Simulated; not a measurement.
# Li2Ho2N4, r2SCAN +U: a self-consistent calculation at fixed positions

Program: an electronic-structure code (development build), plane waves with its own PAW datasets. The cell is a known structure type with other elements put in, at an estimated volume. It was generated, and needn't be a real material.

## Input

Lengths are in Å, energies in eV and positions fractional. Keys for the starting density, mixing and convergence are left out.

```yaml
crystal:
  lattice:
    - [0.0, 4.462054, 0.0]
    - [4.462054, 0.0, 0.0]
    - [2.231027, 2.231027, -5.611535]
  atoms:
    - { symbol: Li, position: [0.625, 0.375, 0.25] }
    - { symbol: Li, position: [0.375, 0.625, 0.75] }
    - { symbol: Ho, position: [0.875, 0.125, 0.75] }
    - { symbol: Ho, position: [0.125, 0.875, 0.25] }
    - { symbol: "N", position: [0.33425, 0.08425, 0.8315] }
    - { symbol: "N", position: [0.08425, 0.33425, 0.3315] }
    - { symbol: "N", position: [0.66575, 0.91575, 0.1685] }
    - { symbol: "N", position: [0.91575, 0.66575, 0.6685] }
kpoints:
  mp_grid: { grid: [4, 4, 3], shift: [0.5, 0.5, 0.0] }
magnetization:
  spin_polarized: false
scf:
  occupations: { method: gaussian, width: 0.1002 }
hamiltonian:
  pseudopotentials: { kind: paw }
  xc: r2scan
  hubbard:
    projectors: all-electron-ortho-atomic
    sites: [{ species: Ho, l: f, u_eff: 3.19 }]
basis:
  ecutwfc: 500
```

## Result

- Free energy: -24606.2150 eV per cell, -3075.7769 eV per atom (its zero depends on the PAW datasets)
- Energy extrapolated to zero smearing: -24606.2019 eV per cell
- Valence electrons: 68
- k-points at the start of the run: 24 (the crystal's symmetry wasn't imposed)
- Spin: not polarised

Electrons near each atom are the smooth valence density's integral over a sphere (radii in Å: Li 1.40, Ho 1.40, N 1.02). The spheres may overlap, only waves up to 11 Å⁻¹ are summed, and the values aren't ionic charges.

| Atom | Electrons |
|---|---|
| Li 1 | 2.80 |
| Li 2 | 2.80 |
| Ho 3 | 19.11 |
| Ho 4 | 19.11 |
| N 5 | 4.69 |
| N 6 | 4.69 |
| N 7 | 4.69 |
| N 8 | 4.69 |

Eigenvalues of the Hubbard occupation matrices (for one spin):

- Ho 3 4f: 0.01 0.13 0.95 0.96 0.99 1.00 1.00
- Ho 4 4f: 0.01 0.13 0.95 0.96 0.99 1.00 1.00

Long-wave Fourier components of the smooth valence density, as its integral over the cell times exp(-iG·r), in electrons:

| h k l | d, Å | Re | Im |
|---|---|---|---|
| 0 1 0 | 4.146 | 22.7 | 0.00 |
| 0 1 1 | 4.146 | 22.7 | 0.00 |
| 1 0 0 | 4.146 | 22.7 | 0.00 |
| 1 0 1 | 4.146 | -22.7 | 0.00 |
| 0 1 2 | 2.867 | -9.31 | 0.00 |
| 0 1 -1 | 2.867 | -9.30 | 0.00 |
| 1 0 2 | 2.867 | -9.31 | 0.00 |
| 1 0 -1 | 2.867 | 9.30 | 0.00 |
| 0 0 2 | 2.806 | -36.1 | 0.00 |
| 1 1 0 | 2.750 | 17.7 | 0.00 |
| 1 1 2 | 2.750 | -17.8 | 0.00 |
| 1 -1 1 | 2.750 | -17.7 | 0.00 |
| 1 -1 -1 | 2.750 | 17.7 | 0.00 |
| 0 2 1 | 2.231 | 33.8 | 0.00 |

This state isn't known to be the ground state.
